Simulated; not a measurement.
# FeCo, a composed functional: a self-consistent calculation at fixed positions

Program: an electronic-structure code (development build), plane waves with its own PAW datasets. The cell is a known structure type with other elements put in, then strained and with its atoms displaced. It was generated, and needn't be a real material.

## Input

Lengths are in Å, energies in eV and positions fractional. Keys for the starting density, mixing and convergence are left out.

```yaml
crystal:
  lattice:
    - [2.519946, 0.030939, 0.036955]
    - [0.030939, 2.496641, -0.008079]
    - [0.052259, -0.011425, 3.549522]
  atoms:
    - { symbol: Fe, position: [0.979412, 0.043896, 0.976906] }
    - { symbol: Co, position: [0.493054, 0.469055, 0.470506] }
kpoints:
  mp_grid: { grid: [5, 5, 4], shift: [0, 0, 0] }
magnetization:
  spin_polarized: false
scf:
  occupations: { method: fermi_dirac, width: 0.0157 }
hamiltonian:
  pseudopotentials: { kind: paw }
  xc:
    exchange: pbe
    correlation: pbe
    exx: [{ coeff: 0.33, omega: 0.869 }, { coeff: 0.035 }]
basis:
  ecutwfc: 420
```

## Result

The hybrid ran on the mesh above. Its free energy and density were then corrected to a 7×7×5 mesh, by adding the change that a PBE run showed between the two meshes.

- Free energy: -9599.9220 eV per cell, -4799.9610 eV per atom (its zero depends on the PAW datasets)
- Valence electrons: 33
- k-points at the start of the run: 51
- Spin: not polarised

Electrons near each atom are the smooth valence density's integral over a sphere (radii in Å: Fe 1.40, Co 1.39). The spheres may overlap, only waves up to 11 Å⁻¹ are summed, and the values aren't ionic charges.

| Atom | Electrons |
|---|---|
| Fe 1 | 16.05 |
| Co 2 | 17.06 |

Long-wave Fourier components of the smooth valence density, as its integral over the cell times exp(-iG·r), in electrons:

| h k l | d, Å | Re | Im |
|---|---|---|---|
| 0 0 1 | 3.548 | -1.04 | -0.71 |
| 1 0 0 | 2.518 | -1.27 | 0.82 |
| 0 1 0 | 2.496 | -1.37 | -4.97 |
| 1 0 1 | 2.083 | 18.0 | 4.59 |
| 0 1 -1 | 2.048 | 17.5 | -3.40 |
| 0 1 1 | 2.035 | 17.4 | 2.48 |
| 1 0 -1 | 2.026 | 18.0 | -1.49 |
| 1 1 0 | 1.795 | 15.8 | 0.95 |
| 0 0 2 | 1.774 | 15.1 | 5.21 |
| 1 -1 0 | 1.751 | 15.0 | 1.59 |
| 1 1 1 | 1.612 | -0.50 | -3.18 |
| 1 1 -1 | 1.592 | -1.44 | -2.24 |
| 1 -1 1 | 1.587 | -2.13 | 3.08 |
| 1 -1 -1 | 1.555 | -0.98 | 4.03 |

This state isn't known to be the ground state.
